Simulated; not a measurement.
# Br5HfCs2, r2SCAN: a self-consistent calculation at fixed positions

Program: an electronic-structure code (development build), plane waves with its own PAW datasets. The cell is a crystal's, with a point defect. It was generated, and needn't be a real material.

## Input

Lengths are in Å, energies in eV and positions fractional. Keys for the starting density, mixing and convergence are left out.

```yaml
crystal:
  lattice:
    - [0.079711, 5.440477, 5.638019]
    - [5.607703, 0.020945, 5.696784]
    - [5.617576, 5.509117, 0.011071]
  atoms:
    - { symbol: Br, position: [0.745519, 0.244506, 0.236139] }
    - { symbol: Br, position: [0.249338, 0.753912, 0.259878] }
    - { symbol: Br, position: [0.233347, 0.769922, 0.744751] }
    - { symbol: Br, position: [0.251202, 0.243626, 0.747103] }
    - { symbol: Br, position: [0.749302, 0.764003, 0.244793] }
    - { symbol: Hf, position: [0.997367, 0.000173, 0.999562] }
    - { symbol: Cs, position: [0.258822, 0.249593, 0.22177] }
    - { symbol: Cs, position: [0.74161, 0.74261, 0.753495] }
kpoints:
  mp_grid: { grid: [3, 3, 3], shift: [0.5, 0.0, 0.0] }
magnetization:
  spin_polarized: false
scf:
  occupations: { method: fermi_dirac, width: 0.1389 }
  lower_state_search: "off"
hamiltonian:
  pseudopotentials: { kind: paw }
  xc: r2scan
basis:
  ecutwfc: 500
```

## Result

- Free energy: -41082.1273 eV per cell, -5135.2659 eV per atom (its zero depends on the PAW datasets)
- Energy extrapolated to zero smearing: -41081.9679 eV per cell
- Valence electrons: 79
- k-points at the start of the run: 14
- Spin: not polarised

Electrons near each atom are the smooth valence density's integral over a sphere (radii in Å: Br 1.40, Hf 1.40, Cs 1.40). The spheres may overlap, only waves up to 11 Å⁻¹ are summed, and the values aren't ionic charges.

| Atom | Electrons |
|---|---|
| Br 1 | 6.11 |
| Br 2 | 6.07 |
| Br 3 | 6.10 |
| Br 4 | 6.08 |
| Br 5 | 6.09 |
| Hf 6 | 23.61 |
| Cs 7 | 6.67 |
| Cs 8 | 6.67 |

Long-wave Fourier components of the smooth valence density, as its integral over the cell times exp(-iG·r), in electrons:

| h k l | d, Å | Re | Im |
|---|---|---|---|
| 1 1 1 | 6.468 | 23.8 | -5.47 |
| 0 0 1 | 6.453 | 24.6 | -5.71 |
| 0 1 0 | 6.434 | 24.7 | 5.78 |
| 1 0 0 | 6.346 | 22.8 | -5.46 |
| 1 1 0 | 5.661 | 15.5 | 0.46 |
| 0 1 1 | 5.572 | 15.7 | -1.87 |
| 1 0 1 | 5.464 | 26.3 | 1.45 |
| 1 2 1 | 3.996 | 16.5 | 0.93 |
| 0 1 -1 | 3.949 | 24.6 | -1.15 |
| 1 0 -1 | 3.946 | 16.2 | 0.03 |
| 1 1 2 | 3.933 | 24.7 | 1.63 |
| 2 1 1 | 3.914 | 24.5 | 3.15 |
| 1 -1 0 | 3.870 | 24.5 | -0.79 |
| 1 2 0 | 3.412 | 19.4 | 3.83 |

This state isn't known to be the ground state.
